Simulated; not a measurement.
# Ba2Au2La2H6, a composed functional: a self-consistent calculation at fixed positions

Program: an electronic-structure code (development build), plane waves with its own PAW datasets. The cell is a known structure type with other elements put in, then strained and with its atoms displaced. It was generated, and needn't be a real material.

## Input

Lengths are in Å, energies in eV and positions fractional. Keys for the starting density, mixing and convergence are left out.

```yaml
crystal:
  lattice:
    - [3.240637, 5.567506, 0.011298]
    - [-3.186404, 5.536195, -0.017572]
    - [0.028931, -0.00363, 6.453042]
  atoms:
    - { symbol: Ba, position: [0.637672, 0.69694, 0.248874] }
    - { symbol: Ba, position: [0.333311, 0.32929, 0.744005] }
    - { symbol: Au, position: [0.320392, 0.335379, 0.260303] }
    - { symbol: Au, position: [0.667345, 0.633783, 0.730437] }
    - { symbol: La, position: [0.960384, 0.03322, 0.031209] }
    - { symbol: La, position: [0.004455, 0.013058, 0.492717] }
    - { symbol: H, position: [0.171541, 0.156425, 0.216506] }
    - { symbol: H, position: [0.818676, 0.311544, 0.754657] }
    - { symbol: H, position: [0.671111, 0.169411, 0.248867] }
    - { symbol: H, position: [0.851377, 0.867672, 0.720271] }
    - { symbol: H, position: [0.192197, 0.661959, 0.23533] }
    - { symbol: H, position: [0.303147, 0.836582, 0.736536] }
kpoints:
  mp_grid: { grid: [3, 3, 3], shift: [0.5, 0.0, 0.5] }
magnetization:
  spin_polarized: false
scf:
  occupations: { method: fermi_dirac }
  lower_state_search: "off"
hamiltonian:
  pseudopotentials: { kind: paw }
  xc: { exchange: r2scan, correlation: pbesol }
basis:
  ecutwfc: 500
```

## Result

- Free energy: -50953.1029 eV per cell, -4246.0919 eV per atom (its zero depends on the PAW datasets)
- Energy extrapolated to zero smearing: -50952.9913 eV per cell
- Valence electrons: 86
- k-points at the start of the run: 14
- Spin: not polarised

Electrons near each atom are the smooth valence density's integral over a sphere (radii in Å: Ba 1.40, Au 1.40, La 1.40, H 0.66). The spheres may overlap, only waves up to 11 Å⁻¹ are summed, and the values aren't ionic charges.

| Atom | Electrons |
|---|---|
| Ba 1 | 7.37 |
| Ba 2 | 7.35 |
| Au 3 | 17.90 |
| Au 4 | 17.85 |
| La 5 | 8.40 |
| La 6 | 8.38 |
| H 7 | 0.68 |
| H 8 | 0.68 |
| H 9 | 0.67 |
| H 10 | 0.64 |
| H 11 | 0.66 |
| H 12 | 0.63 |

Long-wave Fourier components of the smooth valence density, as its integral over the cell times exp(-iG·r), in electrons:

| h k l | d, Å | Re | Im |
|---|---|---|---|
| 0 0 1 | 6.453 | -3.58 | -2.15 |
| 1 0 0 | 5.586 | -6.56 | 0.32 |
| 1 1 0 | 5.552 | -4.03 | -2.34 |
| 0 1 0 | 5.539 | -8.04 | -3.83 |
| 1 0 1 | 4.238 | -17.2 | -0.44 |
| 0 1 -1 | 4.220 | 16.8 | 2.95 |
| 1 1 -1 | 4.211 | -16.8 | -0.90 |
| 1 0 -1 | 4.208 | 19.4 | 2.26 |
| 1 1 1 | 4.206 | 19.0 | 3.78 |
| 0 1 1 | 4.186 | -13.8 | -5.68 |
| 0 0 2 | 3.226 | -28.3 | -3.86 |
| 2 1 0 | 3.221 | 39.5 | 5.90 |
| 1 -1 0 | 3.213 | 39.1 | 2.13 |
| 1 2 0 | 3.194 | 38.8 | 3.69 |

This state isn't known to be the ground state.
